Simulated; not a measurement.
# O4Bi2IGd, PBE: a self-consistent calculation at fixed positions

Program: an electronic-structure code (development build), plane waves with its own PAW datasets. The cell is a known structure type with other elements put in, then strained and with its atoms displaced. It was generated, and needn't be a real material.

## Input

Lengths are in Å, energies in eV and positions fractional. Keys for the starting density, mixing and convergence are left out.

```yaml
crystal:
  lattice:
    - [3.907632, -0.02306, 0.056705]
    - [-0.02306, 4.036481, -0.016312]
    - [0.139285, -0.040068, 9.889973]
  atoms:
    - { symbol: O, position: [0.087919, 0.400227, 0.14541] }
    - { symbol: O, position: [0.453699, 0.001275, 0.126424] }
    - { symbol: O, position: [0.082106, 0.425203, 0.857336] }
    - { symbol: O, position: [0.599522, 0.065363, 0.855322] }
    - { symbol: Bi, position: [0.566942, 0.450379, 0.27241] }
    - { symbol: Bi, position: [0.544815, 0.452003, 0.7522] }
    - { symbol: I, position: [0.095104, 0.037253, 0.486345] }
    - { symbol: Gd, position: [0.947102, 0.067382, 0.009461] }
kpoints:
  mp_grid: { grid: [5, 5, 2], shift: [0.5, 0.5, 0.0] }
magnetization:
  spin_polarized: false
scf:
  occupations: { method: fermi_dirac }
  lower_state_search: "off"
hamiltonian:
  pseudopotentials: { kind: paw }
  xc: pbe
basis:
  ecutwfc: 420
```

## Result

- Free energy: -43901.4130 eV per cell, -5487.6766 eV per atom (its zero depends on the PAW datasets)
- Energy extrapolated to zero smearing: -43901.0242 eV per cell
- Valence electrons: 89
- k-points at the start of the run: 26
- Spin: not polarised

Electrons near each atom are the smooth valence density's integral over a sphere (radii in Å: O 0.95, Bi 1.40, I 1.40, Gd 1.40). The spheres may overlap, only waves up to 11 Å⁻¹ are summed, and the values aren't ionic charges.

| Atom | Electrons |
|---|---|
| O 1 | 5.69 |
| O 2 | 5.60 |
| O 3 | 5.72 |
| O 4 | 5.83 |
| Bi 5 | 12.59 |
| Bi 6 | 13.08 |
| I 7 | 15.11 |
| Gd 8 | 16.37 |

Long-wave Fourier components of the smooth valence density, as its integral over the cell times exp(-iG·r), in electrons:

| h k l | d, Å | Re | Im |
|---|---|---|---|
| 0 0 1 | 9.887 | 14.1 | -1.85 |
| 0 0 2 | 4.943 | 1.50 | 3.97 |
| 0 1 0 | 4.036 | 5.97 | -21.7 |
| 1 0 0 | 3.906 | 3.52 | 0.28 |
| 0 1 -1 | 3.747 | 1.66 | -4.39 |
| 0 1 1 | 3.727 | 2.42 | -8.49 |
| 1 0 1 | 3.669 | -0.22 | 5.87 |
| 1 0 -1 | 3.598 | 5.08 | 9.37 |
| 0 0 3 | 3.296 | -12.7 | -6.75 |
| 0 1 -2 | 3.139 | 34.1 | 2.15 |
| 0 1 2 | 3.115 | 37.7 | -3.14 |
| 1 0 2 | 3.108 | 29.1 | -8.34 |
| 1 0 -2 | 3.023 | 35.4 | -6.07 |
| 1 -1 0 | 2.823 | 15.4 | 1.89 |

This state isn't known to be the ground state.
